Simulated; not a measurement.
# Sn2Au2Mg2, r2SCAN: a self-consistent calculation at fixed positions

Program: an electronic-structure code (development build), plane waves with its own PAW datasets. The cell is strained, with displaced atoms. It was generated, and needn't be a real material.

## Input

Lengths are in Å, energies in eV and positions fractional. Keys for the starting density, mixing and convergence are left out.

```yaml
crystal:
  lattice:
    - [-3.238071, 6.341123, 3.253904]
    - [3.283737, 0.015554, 3.268462]
    - [3.38308, 3.284961, -0.08379]
  atoms:
    - { symbol: Sn, position: [0.999059, 0.017335, 0.997001] }
    - { symbol: Sn, position: [0.482696, 0.477858, 0.017082] }
    - { symbol: Au, position: [0.12835, 0.419415, 0.193678] }
    - { symbol: Au, position: [0.620195, 0.893472, 0.224748] }
    - { symbol: Mg, position: [0.247997, 0.77887, 0.48602] }
    - { symbol: Mg, position: [0.760306, 0.25461, 0.480347] }
kpoints:
  mp_grid: { grid: [3, 5, 5], shift: [0.5, 0.5, 0.5] }
magnetization:
  spin_polarized: false
scf:
  occupations: { method: fermi_dirac }
  lower_state_search: "off"
hamiltonian:
  pseudopotentials: { kind: paw }
  xc: r2scan
basis:
  ecutwfc: 500
```

## Result

- Free energy: -42259.5522 eV per cell, -7043.2587 eV per atom (its zero depends on the PAW datasets)
- Energy extrapolated to zero smearing: -42259.5183 eV per cell
- Valence electrons: 86
- k-points at the start of the run: 38
- Spin: not polarised

Electrons near each atom are the smooth valence density's integral over a sphere (radii in Å: Sn 1.40, Au 1.40, Mg 1.40). The spheres may overlap, only waves up to 11 Å⁻¹ are summed, and the values aren't ionic charges.

| Atom | Electrons |
|---|---|
| Sn 1 | 12.24 |
| Sn 2 | 12.25 |
| Au 3 | 18.03 |
| Au 4 | 17.95 |
| Mg 5 | 8.87 |
| Mg 6 | 8.81 |

Long-wave Fourier components of the smooth valence density, as its integral over the cell times exp(-iG·r), in electrons:

| h k l | d, Å | Re | Im |
|---|---|---|---|
| 1 0 0 | 7.472 | 0.15 | -1.94 |
| 0 1 1 | 3.998 | -1.83 | -1.58 |
| 1 0 1 | 3.981 | 1.47 | -0.81 |
| 0 1 0 | 3.971 | -0.05 | -0.65 |
| 0 0 1 | 3.903 | 11.3 | -29.8 |
| 1 1 1 | 3.773 | 2.00 | 28.6 |
| 1 -1 0 | 3.750 | -1.67 | 26.7 |
| 2 0 0 | 3.736 | 3.89 | -24.6 |
| 1 -1 -1 | 3.320 | 6.74 | 2.48 |
| 1 1 0 | 3.305 | 7.04 | 4.14 |
| 2 0 1 | 3.221 | 7.68 | -4.52 |
| 1 0 -1 | 3.100 | 0.91 | -4.35 |
| 2 1 1 | 2.965 | 1.08 | -3.14 |
| 2 -1 0 | 2.953 | -2.75 | 0.62 |

This state isn't known to be the ground state.
